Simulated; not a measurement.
# LiBa2PO6, PBE: a self-consistent calculation at fixed positions

Program: an electronic-structure code (development build), plane waves with its own PAW datasets. The cell is a known structure type with other elements put in, at an estimated volume. It was generated, and needn't be a real material.

## Input

Lengths are in Å, energies in eV and positions fractional. Keys for the starting density, mixing and convergence are left out.

```yaml
crystal:
  lattice:
    - [0.0, 4.050065, 4.050065]
    - [4.050065, 0.0, 4.050065]
    - [4.050065, 4.050065, 0.0]
  atoms:
    - { symbol: Li, position: [0.5, 0.5, 0.5] }
    - { symbol: Ba, position: [0.25, 0.25, 0.25] }
    - { symbol: Ba, position: [0.75, 0.75, 0.75] }
    - { symbol: P, position: [0.0, 0.0, 0.0] }
    - { symbol: O, position: [0.767, 0.233, 0.233] }
    - { symbol: O, position: [0.233, 0.767, 0.233] }
    - { symbol: O, position: [0.233, 0.767, 0.767] }
    - { symbol: O, position: [0.767, 0.233, 0.767] }
    - { symbol: O, position: [0.233, 0.233, 0.767] }
    - { symbol: O, position: [0.767, 0.767, 0.233] }
kpoints:
  mp_grid: { grid: [4, 4, 4], shift: [0.0, 0.0, 0.0] }
magnetization:
  spin_polarized: false
scf:
  occupations: { method: methfessel_paxton, width: 0.0128 }
  lower_state_search: "off"
hamiltonian:
  pseudopotentials: { kind: paw }
  xc: pbe
basis:
  ecutwfc: 420
```

## Result

- Free energy: -16268.9264 eV per cell, -1626.8926 eV per atom (its zero depends on the PAW datasets)
- Energy extrapolated to zero smearing: -16268.9263 eV per cell
- Valence electrons: 64
- k-points at the start of the run: 8
- Spin: not polarised

Electrons near each atom are the smooth valence density's integral over a sphere (radii in Å: Li 1.40, Ba 1.40, P 1.39, O 0.95). The spheres may overlap, only waves up to 11 Å⁻¹ are summed, and the values aren't ionic charges.

| Atom | Electrons |
|---|---|
| Li 1 | 3.01 |
| Ba 2 | 7.40 |
| Ba 3 | 7.40 |
| P 4 | 5.92 |
| O 5 | 5.57 |
| O 6 | 5.57 |
| O 7 | 5.57 |
| O 8 | 5.57 |
| O 9 | 5.57 |
| O 10 | 5.57 |

Long-wave Fourier components of the smooth valence density, as its integral over the cell times exp(-iG·r), in electrons:

| h k l | d, Å | Re | Im |
|---|---|---|---|
| 0 0 1 | 4.677 | 4.11 | 0.00 |
| 0 1 0 | 4.677 | 4.11 | 0.00 |
| 1 0 0 | 4.677 | 4.11 | 0.00 |
| 1 1 1 | 4.677 | 4.11 | 0.00 |
| 0 1 1 | 4.050 | 4.53 | 0.00 |
| 1 0 1 | 4.050 | 4.53 | 0.00 |
| 1 1 0 | 4.050 | 4.53 | 0.00 |
| 1 2 1 | 2.864 | 1.13 | 0.00 |
| 2 1 1 | 2.864 | 1.13 | 0.00 |
| 0 1 -1 | 2.864 | 1.13 | 0.00 |
| 1 0 -1 | 2.864 | 1.13 | 0.00 |
| 1 1 2 | 2.864 | 1.13 | 0.00 |
| 1 -1 0 | 2.864 | 1.13 | 0.00 |
| 0 1 2 | 2.442 | -1.61 | 0.00 |

This state isn't known to be the ground state.
